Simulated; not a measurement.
# Se2Na2Ni2, PBEsol: a self-consistent calculation at fixed positions

Program: an electronic-structure code (development build), plane waves with its own PAW datasets. The cell is a known structure type with other elements put in, then strained and with its atoms displaced. It was generated, and needn't be a real material.

## Input

Lengths are in Å, energies in eV and positions fractional. Keys for the starting density, mixing and convergence are left out.

```yaml
crystal:
  lattice:
    - [3.800645, 0.012172, -0.009285]
    - [0.012172, 3.890577, -0.14447]
    - [-0.015445, -0.240313, 6.664163]
  atoms:
    - { symbol: Se, position: [0.24203, 0.259497, 0.723937] }
    - { symbol: Se, position: [0.743847, 0.737944, 0.281862] }
    - { symbol: Na, position: [0.270481, 0.255475, 0.154139] }
    - { symbol: Na, position: [0.744804, 0.72874, 0.843851] }
    - { symbol: Ni, position: [0.784032, 0.238264, 0.509781] }
    - { symbol: Ni, position: [0.246571, 0.740026, 0.489804] }
kpoints:
  mp_grid: { grid: [5, 5, 3], shift: [0.5, 0.0, 0.0] }
magnetization:
  spin_polarized: true
  magnetic_field: 142.38
scf:
  occupations: { method: fermi_dirac }
hamiltonian:
  pseudopotentials: { kind: paw }
  xc: pbesol
basis:
  ecutwfc: 420
```

## Result

- Free energy: -25412.8533 eV per cell, -4235.4756 eV per atom (its zero depends on the PAW datasets)
- Energy extrapolated to zero smearing: -25412.7683 eV per cell
- Valence electrons: 86
- k-points at the start of the run: 38
- Spin: collinear
- Total spin moment of the cell: about 1.2 μB

Electrons near each atom are the smooth valence density's integral over a sphere (radii in Å: Se 1.40, Na 1.40, Ni 1.38). The spheres may overlap, only waves up to 11 Å⁻¹ are summed, and the values aren't ionic charges. The spin moments are the program's own, from other spheres that don't overlap.

| Atom | Electrons | Spin moment, μB |
|---|---|---|
| Se 1 | 15.29 | 0.05 |
| Se 2 | 15.28 | 0.06 |
| Na 3 | 8.45 | 0.00 |
| Na 4 | 8.46 | 0.00 |
| Ni 5 | 17.86 | 0.48 |
| Ni 6 | 17.82 | 0.49 |

Long-wave Fourier components of the smooth valence density, as its integral over the cell times exp(-iG·r), in electrons:

| h k l | d, Å | Re | Im |
|---|---|---|---|
| 0 0 1 | 6.651 | -29.8 | 0.12 |
| 0 1 0 | 3.883 | -2.80 | -0.07 |
| 1 0 0 | 3.801 | 2.49 | -0.28 |
| 0 1 -1 | 3.465 | -14.0 | -0.26 |
| 0 0 2 | 3.325 | 1.39 | 0.81 |
| 1 0 -1 | 3.306 | -13.5 | -1.86 |
| 1 0 1 | 3.293 | 5.51 | 1.58 |
| 0 1 1 | 3.251 | 12.3 | -0.79 |
| 1 1 0 | 2.724 | -7.15 | -1.82 |
| 1 -1 0 | 2.708 | 7.59 | 3.72 |
| 0 1 -2 | 2.622 | 23.5 | 1.03 |
| 1 1 -1 | 2.571 | -28.9 | 1.11 |
| 1 -1 1 | 2.551 | 26.3 | -4.72 |
| 1 0 -2 | 2.508 | 18.0 | -0.15 |

This state isn't known to be the ground state.
